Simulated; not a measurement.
# N6La3V2, PBEsol: a self-consistent calculation at fixed positions

Program: an electronic-structure code (development build), plane waves with its own PAW datasets. The cell is strained, with displaced atoms. It was generated, and needn't be a real material.

## Input

Lengths are in Å, energies in eV and positions fractional. Keys for the starting density, mixing and convergence are left out.

```yaml
crystal:
  lattice:
    - [0.260382, 3.923473, -0.11759]
    - [3.677129, 0.260382, 0.02138]
    - [1.913417, 2.396291, -10.322676]
  atoms:
    - { symbol: "N", position: [0.864843, 0.436508, 0.180704] }
    - { symbol: "N", position: [0.387186, 0.898579, 0.166851] }
    - { symbol: "N", position: [0.13859, 0.593313, 0.810796] }
    - { symbol: "N", position: [0.592354, 0.098092, 0.836455] }
    - { symbol: La, position: [0.990301, 0.003497, 0.004345] }
    - { symbol: V, position: [0.390843, 0.3717, 0.207] }
    - { symbol: V, position: [0.627124, 0.603269, 0.794171] }
    - { symbol: "N", position: [0.335711, 0.315851, 0.387274] }
    - { symbol: "N", position: [0.71198, 0.660167, 0.607992] }
    - { symbol: La, position: [0.82203, 0.808071, 0.368986] }
    - { symbol: La, position: [0.19285, 0.192138, 0.634352] }
kpoints:
  mp_grid: { grid: [5, 5, 2], shift: [0.0, 0.5, 0.5] }
magnetization:
  spin_polarized: false
scf:
  occupations: { method: fermi_dirac, width: 0.0217 }
  lower_state_search: "off"
hamiltonian:
  pseudopotentials: { kind: paw }
  xc: pbesol
basis:
  ecutwfc: 420
```

## Result

- Free energy: -26538.7014 eV per cell, -2412.6092 eV per atom (its zero depends on the PAW datasets)
- Energy extrapolated to zero smearing: -26538.6969 eV per cell
- Valence electrons: 89
- k-points at the start of the run: 25
- Spin: not polarised

Electrons near each atom are the smooth valence density's integral over a sphere (radii in Å: N 1.02, La 1.40, V 1.40). The spheres may overlap, only waves up to 11 Å⁻¹ are summed, and the values aren't ionic charges.

| Atom | Electrons |
|---|---|
| N 1 | 4.89 |
| N 2 | 4.94 |
| N 3 | 4.88 |
| N 4 | 4.92 |
| La 5 | 8.33 |
| V 6 | 13.66 |
| V 7 | 13.57 |
| N 8 | 4.86 |
| N 9 | 4.84 |
| La 10 | 8.36 |
| La 11 | 8.37 |

Long-wave Fourier components of the smooth valence density, as its integral over the cell times exp(-iG·r), in electrons:

| h k l | d, Å | Re | Im |
|---|---|---|---|
| 0 0 1 | 10.260 | 4.60 | -0.21 |
| 0 0 2 | 5.130 | -21.3 | -0.46 |
| 1 0 1 | 3.865 | -7.91 | 0.98 |
| 1 0 0 | 3.780 | -8.06 | 0.92 |
| 0 1 0 | 3.606 | -8.87 | -0.79 |
| 0 1 1 | 3.584 | -5.95 | -1.25 |
| 1 0 2 | 3.473 | 6.66 | -0.42 |
| 0 0 3 | 3.420 | -11.3 | -0.68 |
| 1 0 -1 | 3.296 | 7.82 | -0.59 |
| 0 1 -1 | 3.245 | 10.4 | 0.91 |
| 0 1 2 | 3.198 | 9.22 | 0.71 |
| 1 0 3 | 2.913 | 19.3 | -1.25 |
| 1 1 1 | 2.865 | 20.7 | -0.40 |
| 1 1 2 | 2.783 | -8.04 | 0.56 |

This state isn't known to be the ground state.
